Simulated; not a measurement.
# Au2Rb2Se2, a composed functional: a self-consistent calculation at fixed positions

Program: an electronic-structure code (development build), plane waves with its own PAW datasets. The cell is strained, with displaced atoms. It was generated, and needn't be a real material.

## Input

Lengths are in Å, energies in eV and positions fractional. Keys for the starting density, mixing and convergence are left out.

```yaml
crystal:
  lattice:
    - [3.347759, 4.08478, -0.000852]
    - [3.393053, -4.121648, -0.03807]
    - [0.038704, -0.030125, -6.62574]
  atoms:
    - { symbol: Au, position: [0.016894, 0.00986, 0.977669] }
    - { symbol: Au, position: [0.990518, 0.000114, 0.496061] }
    - { symbol: Rb, position: [0.391138, 0.645687, 0.735338] }
    - { symbol: Rb, position: [0.619329, 0.36904, 0.26391] }
    - { symbol: Se, position: [0.776056, 0.150434, 0.770739] }
    - { symbol: Se, position: [0.221419, 0.770835, 0.218043] }
kpoints:
  mp_grid: { grid: [4, 4, 3], shift: [0.5, 0.0, 0.0] }
magnetization:
  spin_polarized: false
scf:
  occupations: { method: fermi_dirac }
  lower_state_search: "off"
hamiltonian:
  pseudopotentials: { kind: paw }
  xc: { exchange: pbe, correlation: lda }
basis:
  ecutwfc: 420
```

## Result

- Free energy: -44121.9049 eV per cell, -7353.6508 eV per atom (its zero depends on the PAW datasets)
- Energy extrapolated to zero smearing: -44121.9049 eV per cell
- Valence electrons: 88
- k-points at the start of the run: 24
- Spin: not polarised

Electrons near each atom are the smooth valence density's integral over a sphere (radii in Å: Au 1.40, Rb 1.40, Se 1.40). The spheres may overlap, only waves up to 11 Å⁻¹ are summed, and the values aren't ionic charges.

| Atom | Electrons |
|---|---|
| Au 1 | 18.26 |
| Au 2 | 17.89 |
| Rb 3 | 7.50 |
| Rb 4 | 7.48 |
| Se 5 | 15.72 |
| Se 6 | 15.15 |

Long-wave Fourier components of the smooth valence density, as the integral over the cell of the density times exp(-iG·r), in electrons:

| h k l | d, Å | Re | Im |
|---|---|---|---|
| 0 0 1 | 6.625 | 3.36 | 2.09 |
| 0 1 0 | 5.237 | 33.6 | 1.97 |
| 1 0 0 | 5.181 | 26.7 | -0.41 |
| 0 1 1 | 4.138 | 16.2 | 8.18 |
| 1 -1 0 | 4.103 | 7.31 | 5.49 |
| 1 0 1 | 4.088 | -16.0 | -2.04 |
| 0 1 -1 | 4.079 | -12.6 | -7.62 |
| 1 0 -1 | 4.075 | 18.6 | -4.53 |
| 1 -1 -1 | 3.502 | 18.2 | -5.25 |
| 1 -1 1 | 3.474 | -25.0 | 3.20 |
| 1 1 0 | 3.370 | 56.8 | 3.60 |
| 0 0 2 | 3.313 | -6.39 | 2.57 |
| 1 1 1 | 3.018 | -0.37 | -1.56 |
| 1 1 -1 | 2.990 | 5.10 | -2.08 |

This state isn't known to be the ground state.
